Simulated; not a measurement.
# Fe4Y2Si4, PBE: a self-consistent calculation at fixed positions

Program: an electronic-structure code (development build), plane waves with its own PAW datasets. The cell is a known structure type with other elements put in, at an estimated volume. It was generated, and needn't be a real material.

## Input

Lengths are in Å, energies in eV and positions fractional. Keys for the starting density, mixing and convergence are left out.

```yaml
crystal:
  lattice:
    - [3.92702664, 3.92702664, 0.0]
    - [5.89053995, 1.96351332, -4.83191255]
    - [1.96351332, 5.89053995, -4.83191255]
  atoms:
    - { symbol: Fe, position: [0.25, 0.0, 0.5], spin: 1.27 }
    - { symbol: Fe, position: [0.75, 0.5, 0.0], spin: 1.27 }
    - { symbol: Fe, position: [0.25, 0.5, 0.0], spin: 1.27 }
    - { symbol: Fe, position: [0.75, 0.0, 0.5], spin: 1.27 }
    - { symbol: "Y", position: [0.0, 0.0, 0.0], spin: 1.27 }
    - { symbol: "Y", position: [0.5, 0.5, 0.5], spin: 1.27 }
    - { symbol: Si, position: [0.25, 0.125, 0.125], spin: 1.27 }
    - { symbol: Si, position: [0.75, 0.625, 0.625], spin: 1.27 }
    - { symbol: Si, position: [0.25, 0.375, 0.375], spin: 1.27 }
    - { symbol: Si, position: [0.75, 0.875, 0.875], spin: 1.27 }
kpoints:
  mp_grid: { grid: [5, 4, 4], shift: [0.0, 0.0, 0.0] }
magnetization:
  spin_polarized: true
  magnetic_field: 23.04
scf:
  occupations: { method: fermi_dirac, width: 0.0219 }
hamiltonian:
  pseudopotentials: { kind: paw }
  xc: pbe
basis:
  ecutwfc: 420
```

## Result

- Free energy: -28169.2120 eV per cell, -2816.9212 eV per atom (its zero depends on the PAW datasets)
- Energy extrapolated to zero smearing: -28169.2043 eV per cell
- Valence electrons: 102
- k-points at the start of the run: 27
- Spin: collinear
- Total spin moment of the cell: about 3.0 μB

Electrons near each atom are the smooth valence density's integral over a sphere (radii in Å: Fe 1.40, Y 1.40, Si 1.40). The spheres may overlap, only waves up to 11 Å⁻¹ are summed, and the values aren't ionic charges. The spin moments are the program's own, from other spheres that don't overlap.

| Atom | Electrons | Spin moment, μB |
|---|---|---|
| Fe 1 | 16.13 | 0.75 |
| Fe 2 | 16.13 | 0.75 |
| Fe 3 | 16.13 | 0.75 |
| Fe 4 | 16.13 | 0.75 |
| Y 5 | 8.95 | 0.00 |
| Y 6 | 8.95 | 0.00 |
| Si 7 | 3.92 | -0.03 |
| Si 8 | 3.92 | -0.03 |
| Si 9 | 3.92 | -0.03 |
| Si 10 | 3.92 | -0.03 |

Long-wave Fourier components of the smooth valence density, as its integral over the cell times exp(-iG·r), in electrons:

| h k l | d, Å | Re | Im |
|---|---|---|---|
| 0 1 1 | 4.832 | -40.0 | 0.00 |
| 1 1 2 | 3.638 | 8.01 | 0.00 |
| 1 0 1 | 3.638 | 8.01 | 0.00 |
| 1 1 0 | 3.638 | 8.01 | 0.00 |
| 1 2 1 | 3.638 | 8.01 | 0.00 |
| 2 2 2 | 2.777 | -30.8 | 0.00 |
| 0 1 -1 | 2.777 | -30.8 | 0.00 |
| 1 0 -1 | 2.491 | 9.79 | 0.00 |
| 1 2 3 | 2.491 | 9.79 | 0.00 |
| 1 -1 0 | 2.491 | 9.79 | 0.00 |
| 1 3 2 | 2.491 | 9.79 | 0.00 |
| 0 2 2 | 2.416 | 45.3 | 0.00 |
| 2 1 1 | 2.408 | 47.2 | 0.00 |
| 2 3 3 | 2.408 | 47.1 | 0.00 |

This state isn't known to be the ground state.
